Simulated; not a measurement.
# Sc2Cl6, a composed functional: a self-consistent calculation at fixed positions

Program: an electronic-structure code (development build), plane waves with its own PAW datasets. The cell matches entry 1558410 of the Crystallography Open Database, at 0.999 times its volume per atom.

## Input

Lengths are in Å, energies in eV and positions fractional. Keys for the starting density, mixing and convergence are left out.

```yaml
crystal:
  lattice:
    - [6.375409, 0.0, 0.0]
    - [-3.187704, 5.521269, 0.0]
    - [0.0, -3.680842, 5.928055]
  atoms:
    - { symbol: Sc, position: [0.3333, 0.6666, 0.9999] }
    - { symbol: Sc, position: [0.6667, 0.3334, 0.0001] }
    - { symbol: Cl, position: [0.7334, 0.1572, 0.2373] }
    - { symbol: Cl, position: [0.0801, 0.8135, 0.2373] }
    - { symbol: Cl, position: [0.4238, 0.5039, 0.2373] }
    - { symbol: Cl, position: [0.2666, 0.8428, 0.7627] }
    - { symbol: Cl, position: [0.9199, 0.1865, 0.7627] }
    - { symbol: Cl, position: [0.5762, 0.4961, 0.7627] }
kpoints:
  mp_grid: { grid: [4, 4, 3], shift: [0.0, 0.0, 0.0] }
magnetization:
  spin_polarized: false
scf:
  occupations: { method: tetrahedron }
  lower_state_search: "off"
hamiltonian:
  pseudopotentials: { kind: paw }
  xc: { exchange: { rpbe: 0.35, slater: 0.65 }, correlation: vwn5 }
total_charge: -1
basis:
  ecutwfc: 420
```

## Result

- Free energy: -10627.0102 eV per cell, -1328.3763 eV per atom (its zero depends on the PAW datasets)
- Valence electrons: 65
- k-points at the start of the run: 26
- Spin: not polarised

Electrons near each atom are the smooth valence density's integral over a sphere (radii in Å: Sc 1.40, Cl 1.28). The spheres may overlap, only waves up to 11 Å⁻¹ are summed, and the values aren't ionic charges.

| Atom | Electrons |
|---|---|
| Sc 1 | 9.69 |
| Sc 2 | 9.69 |
| Cl 3 | 6.28 |
| Cl 4 | 6.28 |
| Cl 5 | 6.28 |
| Cl 6 | 6.28 |
| Cl 7 | 6.28 |
| Cl 8 | 6.28 |

Long-wave Fourier components of the smooth valence density, as its integral over the cell times exp(-iG·r), in electrons:

| h k l | d, Å | Re | Im |
|---|---|---|---|
| 0 0 1 | 5.928 | 21.1 | 0.00 |
| 0 1 -1 | 5.273 | -10.0 | 0.00 |
| 1 0 0 | 5.273 | -10.0 | 0.00 |
| 1 -1 0 | 5.273 | -10.0 | 0.00 |
| 1 0 -1 | 4.691 | -8.95 | 0.00 |
| 1 -1 1 | 4.691 | -8.95 | 0.00 |
| 0 1 0 | 4.691 | -8.95 | 0.00 |
| 0 1 -2 | 3.463 | -6.63 | 0.00 |
| 1 0 1 | 3.463 | -6.63 | 0.00 |
| 1 -1 -1 | 3.463 | -6.63 | 0.00 |
| 2 -1 0 | 3.188 | 1.84 | 0.00 |
| 1 1 -1 | 3.188 | 1.84 | 0.00 |
| 1 -2 1 | 3.188 | 1.84 | 0.00 |
| 1 0 -2 | 2.990 | -5.53 | 0.00 |

This state isn't known to be the ground state.
